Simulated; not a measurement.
# Se8Ta4, PBE: a self-consistent calculation at fixed positions

Program: an electronic-structure code (development build), plane waves with its own PAW datasets. The cell matches entry 1521538 of the Crystallography Open Database, at 0.975 times its volume per atom.

## Input

Lengths are in Å, energies in eV and positions fractional. Keys for the starting density, mixing and convergence are left out.

```yaml
crystal:
  lattice:
    - [1.713111, 2.967194, 0.0]
    - [-1.713111, 2.967194, 0.0]
    - [0.0, 0.0, 24.93857]
  atoms:
    - { symbol: Se, position: [0.3333, 0.3334, 0.684] }
    - { symbol: Se, position: [0.6666, 0.6667, 0.184] }
    - { symbol: Se, position: [0.3333, 0.3334, 0.816] }
    - { symbol: Se, position: [0.6667, 0.6667, 0.316] }
    - { symbol: Se, position: [0.3333, 0.3334, 0.06569] }
    - { symbol: Se, position: [0.6666, 0.6667, 0.56569] }
    - { symbol: Se, position: [0.3333, 0.3334, 0.43431] }
    - { symbol: Se, position: [0.6667, 0.6667, 0.93431] }
    - { symbol: Ta, position: [0.0, 0.0, 0.0] }
    - { symbol: Ta, position: [0.0, 0.0, 0.5] }
    - { symbol: Ta, position: [0.0, 0.0, 0.25] }
    - { symbol: Ta, position: [0.0, 0.0, 0.75] }
kpoints:
  mp_grid: { grid: [6, 6, 1], shift: [0.0, 0.0, 0.0] }
magnetization:
  spin_polarized: false
scf:
  occupations: { method: fermi_dirac }
  lower_state_search: "off"
hamiltonian:
  pseudopotentials: { kind: paw }
  xc: pbe
basis:
  ecutwfc: 420
```

## Result

- Free energy: -83491.1722 eV per cell, -6957.5977 eV per atom (its zero depends on the PAW datasets)
- Energy extrapolated to zero smearing: -83491.0599 eV per cell
- Valence electrons: 180
- k-points at the start of the run: 13
- Spin: not polarised

Electrons near each atom are the smooth valence density's integral over a sphere (radii in Å: Se 1.40, Ta 1.40). The spheres may overlap, only waves up to 11 Å⁻¹ are summed, and the values aren't ionic charges.

| Atom | Electrons |
|---|---|
| Se 1 | 15.21 |
| Se 2 | 15.21 |
| Se 3 | 15.21 |
| Se 4 | 15.21 |
| Se 5 | 15.17 |
| Se 6 | 15.17 |
| Se 7 | 15.17 |
| Se 8 | 15.17 |
| Ta 9 | 11.34 |
| Ta 10 | 11.34 |
| Ta 11 | 11.34 |
| Ta 12 | 11.34 |

Long-wave Fourier components of the smooth valence density, as its integral over the cell times exp(-iG·r), in electrons:

| h k l | d, Å | Re | Im |
|---|---|---|---|
| 0 0 2 | 12.469 | 0.11 | 0.00 |
| 0 0 4 | 6.235 | 33.6 | 0.00 |
| 0 0 6 | 4.156 | 0.42 | 0.00 |
| 0 0 8 | 3.117 | -60.8 | 0.00 |
| 0 1 0 | 2.967 | -17.4 | 0.01 |
| 1 0 0 | 2.967 | -17.4 | -0.01 |
| 1 1 0 | 2.967 | -17.4 | 0.01 |
| 0 1 1 | 2.946 | 19.2 | -0.01 |
| 0 1 -1 | 2.946 | -19.2 | 0.01 |
| 1 0 1 | 2.946 | 19.2 | 0.00 |
| 1 0 -1 | 2.946 | -19.2 | 0.00 |
| 1 1 1 | 2.946 | -19.2 | 0.00 |
| 1 1 -1 | 2.946 | 19.2 | 0.00 |
| 0 1 2 | 2.887 | -0.04 | 0.00 |

This state isn't known to be the ground state.
